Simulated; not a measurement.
# Nb5In2, PBE: a self-consistent calculation at fixed positions

Program: an electronic-structure code (development build), plane waves with its own PAW datasets. The cell is a crystal's, with a point defect. It was generated, and needn't be a real material.

## Input

Lengths are in Å, energies in eV and positions fractional. Keys for the starting density, mixing and convergence are left out.

```yaml
crystal:
  lattice:
    - [5.335898, -0.073229, 0.132989]
    - [-0.073229, 5.343679, 0.01993]
    - [0.132989, 0.01993, 5.30409]
  atoms:
    - { symbol: Nb, position: [0.220262, 0.009133, 0.482902] }
    - { symbol: Nb, position: [0.738672, 0.964888, 0.538353] }
    - { symbol: Nb, position: [0.538528, 0.262754, 0.987674] }
    - { symbol: Nb, position: [0.963517, 0.486939, 0.784038] }
    - { symbol: Nb, position: [0.995339, 0.499281, 0.260135] }
    - { symbol: In, position: [0.00267, 0.962303, 0.976125] }
    - { symbol: In, position: [0.526188, 0.515351, 0.518847] }
kpoints:
  mp_grid: { grid: [4, 4, 4], shift: [0.0, 0.5, 0.0] }
magnetization:
  spin_polarized: false
scf:
  occupations: { method: cold, width: 0.0921 }
  lower_state_search: "off"
hamiltonian:
  pseudopotentials: { kind: paw }
  xc: pbe
basis:
  ecutwfc: 420
```

## Result

- Free energy: -33953.4074 eV per cell, -4850.4868 eV per atom (its zero depends on the PAW datasets)
- Energy extrapolated to zero smearing: -33953.4075 eV per cell
- Valence electrons: 91
- k-points at the start of the run: 32
- Spin: not polarised

Electrons near each atom are the smooth valence density's integral over a sphere (radii in Å: Nb 1.40, In 1.40). The spheres may overlap, only waves up to 11 Å⁻¹ are summed, and the values aren't ionic charges.

| Atom | Electrons |
|---|---|
| Nb 1 | 11.33 |
| Nb 2 | 11.44 |
| Nb 3 | 11.17 |
| Nb 4 | 11.53 |
| Nb 5 | 11.38 |
| In 6 | 11.78 |
| In 7 | 11.79 |

Long-wave Fourier components of the smooth valence density, as its integral over the cell times exp(-iG·r), in electrons:

| h k l | d, Å | Re | Im |
|---|---|---|---|
| 0 1 0 | 5.342 | -1.35 | -6.01 |
| 1 0 0 | 5.329 | 11.8 | 6.94 |
| 0 0 1 | 5.299 | -8.51 | 4.86 |
| 1 0 1 | 3.856 | 4.96 | -0.17 |
| 1 -1 0 | 3.826 | 2.88 | -12.6 |
| 0 1 1 | 3.778 | -0.36 | -7.06 |
| 0 1 -1 | 3.746 | -1.13 | -9.94 |
| 1 1 0 | 3.722 | 2.43 | 4.31 |
| 1 0 -1 | 3.667 | 14.4 | 1.85 |
| 1 -1 1 | 3.147 | -5.96 | -6.33 |
| 1 1 1 | 3.106 | 1.29 | 12.2 |
| 1 -1 -1 | 3.059 | -4.55 | -10.4 |
| 1 1 -1 | 2.989 | 3.26 | 7.66 |
| 0 2 0 | 2.671 | 29.5 | 5.59 |

This state isn't known to be the ground state.
